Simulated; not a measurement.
# La2Pd4, PBE with spin-orbit coupling: a self-consistent calculation at fixed positions

Program: an electronic-structure code (development build), plane waves with its own PAW datasets. The cell matches entry 1542010 of the Crystallography Open Database, at 1.024 times its volume per atom.

## Input

Lengths are in Å, energies in eV and positions fractional. Keys for the starting density, mixing and convergence are left out.

```yaml
crystal:
  lattice:
    - [-4.22163288, 4.22163288, 9.93615933]
    - [2.11081644, -2.11081644, 4.96807967]
    - [2.11081644, 2.11081644, -4.96807967]
  atoms:
    - { symbol: La, position: [0.0, 0.0, 0.0] }
    - { symbol: La, position: [0.5, 0.0, 0.0] }
    - { symbol: Pd, position: [0.375, 0.25, 0.5], spin: 1, spin_axis: [0.36419, 0.36419, -0.85717] }
    - { symbol: Pd, position: [0.875, 0.25, 0.5], spin: 1, spin_axis: [0.36419, 0.36419, -0.85717] }
    - { symbol: Pd, position: [0.125, 0.75, 0.5], spin: 1, spin_axis: [0.36419, 0.36419, -0.85717] }
    - { symbol: Pd, position: [0.625, 0.75, 0.5], spin: 1, spin_axis: [0.36419, 0.36419, -0.85717] }
kpoints:
  mp_grid: { grid: [3, 5, 6], shift: [0.0, 0.5, 0.5] }
magnetization:
  noncollinear: true
  spin_orbit: true
scf:
  occupations: { method: gaussian, width: 0.076 }
hamiltonian:
  pseudopotentials: { kind: paw_fr }
  xc: pbe
basis:
  ecutwfc: 420
```

## Result

- Free energy: -40412.4603 eV per cell, -6735.4101 eV per atom (its zero depends on the PAW datasets)
- Energy extrapolated to zero smearing: -40412.4552 eV per cell
- Valence electrons: 94
- k-points at the start of the run: 45
- Spin: spinor wavefunctions, with every site's spin moment under 0.01 μB

Electrons near each atom are the smooth valence density's integral over a sphere (radii in Å: La 1.40, Pd 1.40). The spheres may overlap, only waves up to 11 Å⁻¹ are summed, and the values aren't ionic charges.

| Atom | Electrons |
|---|---|
| La 1 | 8.08 |
| La 2 | 8.08 |
| Pd 3 | 17.08 |
| Pd 4 | 17.08 |
| Pd 5 | 17.08 |
| Pd 6 | 17.08 |

Long-wave Fourier components of the smooth valence density, as its integral over the cell times exp(-iG·r), in electrons:

| h k l | d, Å | Re | Im |
|---|---|---|---|
| 2 1 -1 | 4.968 | -47.0 | 0.00 |
| 0 1 -1 | 3.885 | 11.3 | 0.00 |
| 2 0 -1 | 3.885 | 11.3 | 0.00 |
| 0 1 0 | 3.885 | 11.3 | 0.00 |
| 2 0 0 | 3.885 | 11.3 | 0.00 |
| 0 0 1 | 2.985 | -38.2 | 0.00 |
| 2 -1 0 | 2.985 | -38.2 | 0.00 |
| 2 2 -2 | 2.606 | 6.07 | 0.00 |
| 4 1 -2 | 2.606 | 6.08 | 0.00 |
| 2 2 -1 | 2.606 | 6.08 | 0.00 |
| 4 1 -1 | 2.606 | 6.07 | 0.00 |
| 0 2 -1 | 2.559 | 46.2 | 0.00 |
| 2 1 -2 | 2.559 | 46.2 | 0.00 |
| 4 0 -1 | 2.559 | 46.2 | 0.00 |

This state isn't known to be the ground state.
